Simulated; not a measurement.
# B2Ru3Sb, a composed functional: a self-consistent calculation at fixed positions

Program: an electronic-structure code (development build), plane waves with its own PAW datasets. The cell is a known structure type with other elements put in, then strained and with its atoms displaced. It was generated, and needn't be a real material.

## Input

Lengths are in Å, energies in eV and positions fractional. Keys for the starting density, mixing and convergence are left out.

```yaml
crystal:
  lattice:
    - [5.522399, -0.131103, 0.04747]
    - [-2.874738, 4.984044, 0.08696]
    - [0.025699, 0.069197, 2.980063]
  atoms:
    - { symbol: B, position: [0.336953, 0.695058, 0.057663] }
    - { symbol: B, position: [0.668218, 0.336435, 0.94512] }
    - { symbol: Ru, position: [0.501188, 0.009251, 0.450234] }
    - { symbol: Ru, position: [0.492637, 0.491234, 0.498487] }
    - { symbol: Ru, position: [0.999038, 0.496267, 0.528176] }
    - { symbol: Sb, position: [0.980302, 0.002028, 0.010906] }
kpoints:
  mp_grid: { grid: [3, 2, 4], shift: [0, 0, 0] }
magnetization:
  spin_polarized: false
scf:
  occupations: { method: fermi_dirac }
hamiltonian:
  pseudopotentials: { kind: paw }
  xc:
    exchange: hjs_pbesol
    correlation: pbesol
    exx: { coeff: 0.19, omega: 0.278 }
basis:
  ecutwfc: 420
```

## Result

The hybrid ran on the mesh above. Its free energy and density were then corrected to a 4×4×6 mesh, by adding the change that a PBEsol run showed between the two meshes.

- Free energy: -24224.9436 eV per cell, -4037.4906 eV per atom (its zero depends on the PAW datasets)
- Valence electrons: 69
- k-points at the start of the run: 14
- Spin: not polarised

Electrons near each atom are the smooth valence density's integral over a sphere (radii in Å: B 1.15, Ru 1.40, Sb 1.40). The spheres may overlap, only waves up to 11 Å⁻¹ are summed, and the values aren't ionic charges.

| Atom | Electrons |
|---|---|
| B 1 | 3.14 |
| B 2 | 3.25 |
| Ru 3 | 15.54 |
| Ru 4 | 15.36 |
| Ru 5 | 15.55 |
| Sb 6 | 12.91 |

Long-wave Fourier components of the smooth valence density, as its integral over the cell times exp(-iG·r), in electrons:

| h k l | d, Å | Re | Im |
|---|---|---|---|
| 1 -1 0 | 4.910 | -3.81 | 0.84 |
| 0 1 0 | 4.910 | -3.13 | -1.76 |
| 1 0 0 | 4.716 | -3.48 | 1.06 |
| 0 0 1 | 2.977 | -16.9 | -1.99 |
| 1 -2 0 | 2.876 | 1.53 | 0.95 |
| 2 -1 0 | 2.759 | 1.28 | 2.41 |
| 1 1 0 | 2.759 | 1.46 | 1.85 |
| 0 1 1 | 2.600 | 16.1 | -3.51 |
| 1 0 1 | 2.562 | 13.9 | 4.81 |
| 1 -1 -1 | 2.553 | 13.5 | 0.68 |
| 1 -1 1 | 2.539 | 14.5 | 1.79 |
| 0 1 -1 | 2.495 | 14.3 | 5.38 |
| 1 0 -1 | 2.475 | 14.5 | -2.26 |
| 2 -2 0 | 2.455 | 29.7 | 2.22 |

This state isn't known to be the ground state.
